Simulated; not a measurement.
# Pd3Sc, PBE +U with spin-orbit coupling: a self-consistent calculation at fixed positions

Program: an electronic-structure code (development build), plane waves with its own PAW datasets. The cell is strained, with displaced atoms. It was generated, and needn't be a real material.

## Input

Lengths are in Å, energies in eV and positions fractional. Keys for the starting density, mixing and convergence are left out.

```yaml
crystal:
  lattice:
    - [3.917563, -0.0194, 0.017628]
    - [-0.0194, 3.944026, -0.019798]
    - [0.017628, -0.019798, 3.964636]
  atoms:
    - { symbol: Pd, position: [0.003113, 0.498481, 0.489729], spin: 1, spin_axis: [0.00445, -0.00499, 0.99998] }
    - { symbol: Pd, position: [0.492388, 0.000166, 0.500659], spin: 1, spin_axis: [0.00445, -0.00499, 0.99998] }
    - { symbol: Pd, position: [0.499219, 0.472941, 0.988083], spin: 1, spin_axis: [0.00445, -0.00499, 0.99998] }
    - { symbol: Sc, position: [0.999869, 0.990767, 0.992515] }
kpoints:
  mp_grid: { grid: [5, 5, 5], shift: [0.0, 0.0, 0.0] }
magnetization:
  noncollinear: true
  spin_orbit: true
scf:
  occupations: { method: gaussian, width: 0.0178 }
hamiltonian:
  pseudopotentials: { kind: paw_fr }
  xc: pbe
  hubbard:
    projectors: all-electron-ortho-atomic
    sites: [{ species: Pd, l: d, u: 3.85, j: 0.93 }]
basis:
  ecutwfc: 420
```

## Result

- Free energy: -23061.6523 eV per cell, -5765.4131 eV per atom (its zero depends on the PAW datasets)
- Energy extrapolated to zero smearing: -23061.6519 eV per cell
- Valence electrons: 65
- k-points at the start of the run: 125
- Spin: spinor wavefunctions, with every site's spin moment under 0.01 μB

Electrons near each atom are the smooth valence density's integral over a sphere (radii in Å: Pd 1.40, Sc 1.40). The spheres may overlap, only waves up to 11 Å⁻¹ are summed, and the values aren't ionic charges.

| Atom | Electrons |
|---|---|
| Pd 1 | 17.50 |
| Pd 2 | 17.51 |
| Pd 3 | 17.51 |
| Sc 4 | 9.67 |

Eigenvalues of the Hubbard occupation matrices (spin and orbital together):

- Pd 1 4d: 0.94 0.94 0.95 0.95 0.95 0.95 0.96 0.96 0.97 0.97
- Pd 2 4d: 0.94 0.94 0.95 0.95 0.95 0.95 0.96 0.96 0.97 0.97
- Pd 3 4d: 0.94 0.94 0.95 0.95 0.95 0.95 0.96 0.96 0.96 0.96

Long-wave Fourier components of the smooth valence density, as its integral over the cell times exp(-iG·r), in electrons:

| h k l | d, Å | Re | Im |
|---|---|---|---|
| 0 0 1 | 3.964 | -6.33 | 0.56 |
| 0 1 0 | 3.944 | -6.11 | -2.06 |
| 1 0 0 | 3.917 | -6.26 | -1.00 |
| 0 1 -1 | 2.810 | -5.11 | -1.65 |
| 1 0 1 | 2.799 | -5.09 | -0.61 |
| 1 -1 0 | 2.793 | -5.25 | -2.37 |
| 0 1 1 | 2.782 | -4.83 | -1.18 |
| 1 0 -1 | 2.774 | -5.04 | 1.98 |
| 1 1 0 | 2.766 | -5.24 | 1.84 |
| 1 -1 1 | 2.298 | 31.6 | -0.14 |
| 1 1 -1 | 2.269 | 31.1 | 0.73 |
| 1 -1 -1 | 2.269 | 30.8 | -2.94 |
| 1 1 1 | 2.268 | 30.8 | 3.53 |
| 0 0 2 | 1.982 | 25.8 | 2.34 |

This state isn't known to be the ground state.
